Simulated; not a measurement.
# Ir2Sn8Li2, BLYP: a self-consistent calculation at fixed positions

Program: an electronic-structure code (development build), plane waves with its own PAW datasets. The cell is strained, with displaced atoms. It was generated, and needn't be a real material.

## Input

Lengths are in Å, energies in eV and positions fractional. Keys for the starting density, mixing and convergence are left out.

```yaml
crystal:
  lattice:
    - [0.081772, 6.588914, -0.053358]
    - [6.717804, 0.081772, 0.168349]
    - [3.255036, 3.381222, -5.608631]
  atoms:
    - { symbol: Ir, position: [0.202697, 0.211016, 0.577322] }
    - { symbol: Ir, position: [0.733158, 0.743832, 0.531926] }
    - { symbol: Sn, position: [0.677766, 0.518808, 0.276569] }
    - { symbol: Sn, position: [0.596869, 0.049526, 0.286356] }
    - { symbol: Sn, position: [0.959942, 0.126666, 0.344847] }
    - { symbol: Sn, position: [0.207848, 0.707596, 0.288228] }
    - { symbol: Sn, position: [0.801373, 0.225676, 0.731589] }
    - { symbol: Sn, position: [0.984946, 0.764479, 0.714262] }
    - { symbol: Sn, position: [0.483992, 0.986121, 0.70999] }
    - { symbol: Sn, position: [0.308311, 0.500162, 0.686224] }
    - { symbol: Li, position: [0.9273, 0.98966, 0.045791] }
    - { symbol: Li, position: [0.485897, 0.475416, 0.024088] }
kpoints:
  mp_grid: { grid: [3, 3, 3], shift: [0.5, 0.0, 0.5] }
magnetization:
  spin_polarized: false
scf:
  occupations: { method: fermi_dirac, width: 0.0199 }
  lower_state_search: "off"
hamiltonian:
  pseudopotentials: { kind: paw }
  xc: blyp
basis:
  ecutwfc: 420
```

## Result

- Free energy: -72651.8151 eV per cell, -6054.3179 eV per atom (its zero depends on the PAW datasets)
- Energy extrapolated to zero smearing: -72651.8113 eV per cell
- Valence electrons: 152
- k-points at the start of the run: 14
- Spin: not polarised

Electrons near each atom are the smooth valence density's integral over a sphere (radii in Å: Ir 1.40, Sn 1.40, Li 1.40). The spheres may overlap, only waves up to 11 Å⁻¹ are summed, and the values aren't ionic charges.

| Atom | Electrons |
|---|---|
| Ir 1 | 16.22 |
| Ir 2 | 16.35 |
| Sn 3 | 12.33 |
| Sn 4 | 12.60 |
| Sn 5 | 12.65 |
| Sn 6 | 12.30 |
| Sn 7 | 12.58 |
| Sn 8 | 12.48 |
| Sn 9 | 12.59 |
| Sn 10 | 12.48 |
| Li 11 | 3.19 |
| Li 12 | 2.65 |

Long-wave Fourier components of the smooth valence density, as its integral over the cell times exp(-iG·r), in electrons:

| h k l | d, Å | Re | Im |
|---|---|---|---|
| 0 1 0 | 5.905 | 10.6 | 2.03 |
| 1 0 1 | 5.736 | 6.25 | 3.17 |
| 0 0 1 | 5.660 | -47.6 | 9.76 |
| 1 0 0 | 5.651 | 1.72 | 10.3 |
| 0 1 1 | 5.647 | -1.10 | 0.40 |
| 1 1 1 | 4.761 | 7.90 | -13.5 |
| 1 -1 0 | 4.642 | 6.90 | 10.2 |
| 1 1 0 | 3.687 | -1.04 | 7.12 |
| 1 -1 1 | 3.676 | -17.6 | -3.10 |
| 1 1 2 | 3.602 | -18.0 | 5.03 |
| 1 -1 -1 | 3.509 | -13.5 | -9.52 |
| 0 1 -1 | 3.363 | -8.02 | -1.75 |
| 0 2 1 | 3.355 | 2.86 | -2.50 |
| 1 0 2 | 3.299 | -6.34 | 1.07 |

This state isn't known to be the ground state.
